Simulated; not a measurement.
# Ni16W4, a composed functional: a self-consistent calculation at fixed positions

Program: an electronic-structure code (development build), plane waves with its own PAW datasets. The cell is strained, with displaced atoms. It was generated, and needn't be a real material.

## Input

Lengths are in Å, energies in eV and positions fractional. Keys for the starting density, mixing and convergence are left out.

```yaml
crystal:
  lattice:
    - [-2.914121, 3.002528, 5.225408]
    - [5.866717, -5.943889, 3.471406]
    - [2.75186, 2.805738, 1.760365]
  atoms:
    - { symbol: Ni, position: [0.413663, 0.598412, 0.594715] }
    - { symbol: Ni, position: [0.404314, 0.090173, 0.618229] }
    - { symbol: Ni, position: [0.913493, 0.365635, 0.591042] }
    - { symbol: Ni, position: [0.903926, 0.858187, 0.587242] }
    - { symbol: Ni, position: [0.224012, 0.293034, 0.76395] }
    - { symbol: Ni, position: [0.196643, 0.814432, 0.803309] }
    - { symbol: Ni, position: [0.696509, 0.062574, 0.789844] }
    - { symbol: Ni, position: [0.705181, 0.552026, 0.776548] }
    - { symbol: Ni, position: [0.085116, 0.141984, 0.415415] }
    - { symbol: Ni, position: [0.08714, 0.656098, 0.40545] }
    - { symbol: Ni, position: [0.59392, 0.891891, 0.408117] }
    - { symbol: Ni, position: [0.579675, 0.395214, 0.390489] }
    - { symbol: Ni, position: [0.304497, 0.448427, 0.210511] }
    - { symbol: Ni, position: [0.302357, 0.952293, 0.184791] }
    - { symbol: Ni, position: [0.797738, 0.191347, 0.20136] }
    - { symbol: Ni, position: [0.795211, 0.690049, 0.226517] }
    - { symbol: W, position: [0.985759, 0.000632, 0.997918] }
    - { symbol: W, position: [0.014579, 0.504814, 0.952709] }
    - { symbol: W, position: [0.519874, 0.750308, 0.970727] }
    - { symbol: W, position: [0.491583, 0.257667, 0.027117] }
kpoints:
  mp_grid: { grid: [3, 2, 5], shift: [0.5, 0.0, 0.0] }
magnetization:
  spin_polarized: false
scf:
  occupations: { method: gaussian, width: 0.2855 }
  lower_state_search: "off"
hamiltonian:
  pseudopotentials: { kind: paw }
  xc: { exchange: { rpbe: 0.68, pbe: 0.32 }, correlation: pbe }
basis:
  ecutwfc: 420
```

## Result

- Free energy: -135063.7946 eV per cell, -6753.1897 eV per atom (its zero depends on the PAW datasets)
- Energy extrapolated to zero smearing: -135063.4312 eV per cell
- Valence electrons: 344
- k-points at the start of the run: 16
- Spin: not polarised

Electrons near each atom are the smooth valence density's integral over a sphere (radii in Å: Ni 1.38, W 1.40). The spheres may overlap, only waves up to 11 Å⁻¹ are summed, and the values aren't ionic charges.

| Atom | Electrons |
|---|---|
| Ni 1 | 18.27 |
| Ni 2 | 18.22 |
| Ni 3 | 18.19 |
| Ni 4 | 18.34 |
| Ni 5 | 18.24 |
| Ni 6 | 18.12 |
| Ni 7 | 18.16 |
| Ni 8 | 18.29 |
| Ni 9 | 18.25 |
| Ni 10 | 18.19 |
| Ni 11 | 18.28 |
| Ni 12 | 18.38 |
| Ni 13 | 18.18 |
| Ni 14 | 18.12 |
| Ni 15 | 18.07 |
| Ni 16 | 18.16 |
| W 17 | 12.83 |
| W 18 | 12.67 |
| W 19 | 12.70 |
| W 20 | 12.81 |

Long-wave Fourier components of the smooth valence density, as the integral over the cell of the density times exp(-iG·r), in electrons:

| h k l | d, Å | Re | Im |
|---|---|---|---|
| 0 1 0 | 8.390 | 2.10 | 0.51 |
| 1 0 0 | 5.916 | -3.23 | 0.97 |
| 1 -1 0 | 5.899 | 6.76 | -4.34 |
| 1 1 0 | 4.195 | -1.40 | 2.03 |
| 0 2 0 | 4.195 | 6.22 | -1.27 |
| 1 -2 0 | 4.177 | -28.5 | 2.07 |
| 1 0 1 | 4.089 | -0.49 | -1.54 |
| 0 1 1 | 3.970 | 4.70 | 0.13 |
| 0 0 1 | 3.920 | -33.4 | 4.81 |
| 1 1 1 | 3.720 | 10.6 | -5.85 |
| 1 -1 1 | 3.632 | -5.71 | -6.91 |
| 0 2 1 | 3.329 | 2.00 | 4.12 |
| 0 1 -1 | 3.243 | 4.78 | -3.35 |
| 2 -1 0 | 3.156 | -10.4 | -3.18 |

This state isn't known to be the ground state. Spin polarisation was switched off, and a magnetic state may lie much lower.
